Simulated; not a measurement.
# Li6Gd2Cs4, PBE +U: a self-consistent calculation at fixed positions

Program: an electronic-structure code (development build), plane waves with its own PAW datasets. The cell is a known structure type with other elements put in, at an estimated volume. It was generated, and needn't be a real material.

## Input

Lengths are in Å, energies in eV and positions fractional. Keys for the starting density, mixing and convergence are left out.

```yaml
crystal:
  lattice:
    - [9.90723635, 0.0, 0.0]
    - [-2.47680909, 4.28996075, 0.0]
    - [0.0, 0.0, 7.85920891]
  atoms:
    - { symbol: Li, position: [0.16665, 0.6667, 0.643] }
    - { symbol: Li, position: [0.66665, 0.6667, 0.643] }
    - { symbol: Li, position: [0.33335, 0.3333, 0.357] }
    - { symbol: Li, position: [0.83335, 0.3333, 0.357] }
    - { symbol: Li, position: [0.0, 0.0, 0.5] }
    - { symbol: Li, position: [0.5, 0.0, 0.5] }
    - { symbol: Gd, position: [0.0, 0.0, 0.0] }
    - { symbol: Gd, position: [0.5, 0.0, 0.0] }
    - { symbol: Cs, position: [0.16665, 0.6667, 0.24612] }
    - { symbol: Cs, position: [0.66665, 0.6667, 0.24612] }
    - { symbol: Cs, position: [0.33335, 0.3333, 0.75388] }
    - { symbol: Cs, position: [0.83335, 0.3333, 0.75388] }
kpoints:
  mp_grid: { grid: [2, 4, 3], shift: [0.0, 0.0, 0.5] }
magnetization:
  spin_polarized: true
scf:
  occupations: { method: fermi_dirac }
hamiltonian:
  pseudopotentials: { kind: paw }
  xc: pbe
  hubbard:
    projectors: all-electron-ortho-atomic
    sites: [{ species: Gd, l: f, u: 7.92, j: 0.58 }]
basis:
  ecutwfc: 420
```

## Result

- Free energy: -42564.8819 eV per cell, -3547.0735 eV per atom (its zero depends on the PAW datasets)
- Energy extrapolated to zero smearing: -42564.7174 eV per cell
- Valence electrons: 90
- k-points at the start of the run: 14 (the crystal's symmetry wasn't imposed)
- Spin: collinear
- Total spin moment of the cell: about 0.0 μB

Electrons near each atom are the smooth valence density's integral over a sphere (radii in Å: Li 1.40, Gd 1.40, Cs 1.40). The spheres may overlap, only waves up to 11 Å⁻¹ are summed, and the values aren't ionic charges. The spin moments are the program's own, from other spheres that don't overlap.

| Atom | Electrons | Spin moment, μB |
|---|---|---|
| Li 1 | 2.57 | 0.00 |
| Li 2 | 2.57 | 0.00 |
| Li 3 | 2.57 | 0.00 |
| Li 4 | 2.57 | 0.00 |
| Li 5 | 2.59 | -0.01 |
| Li 6 | 2.59 | 0.01 |
| Gd 7 | 15.71 | -7.74 |
| Gd 8 | 15.71 | 7.74 |
| Cs 9 | 6.74 | -0.02 |
| Cs 10 | 6.74 | 0.02 |
| Cs 11 | 6.74 | 0.02 |
| Cs 12 | 6.74 | -0.02 |

Long-wave Fourier components of the smooth valence density, as its integral over the cell times exp(-iG·r), in electrons:

| h k l | d, Å | Re | Im |
|---|---|---|---|
| 0 0 1 | 7.859 | 21.2 | 0.00 |
| 0 1 0 | 4.290 | 16.6 | 0.00 |
| 2 -1 0 | 4.290 | 16.5 | 0.00 |
| 2 0 0 | 4.290 | 16.5 | 0.00 |
| 0 0 2 | 3.930 | 9.51 | 0.00 |
| 0 1 1 | 3.765 | 31.7 | 0.00 |
| 0 1 -1 | 3.765 | 13.4 | 0.00 |
| 2 -1 1 | 3.765 | 31.7 | 0.00 |
| 2 -1 -1 | 3.765 | 13.4 | 0.00 |
| 2 0 1 | 3.765 | 13.3 | 0.00 |
| 2 0 -1 | 3.765 | 31.7 | 0.00 |
| 0 1 2 | 2.898 | 35.9 | 0.00 |
| 0 1 -2 | 2.898 | 23.5 | 0.00 |
| 2 -1 2 | 2.898 | 35.9 | 0.00 |

This state isn't known to be the ground state.
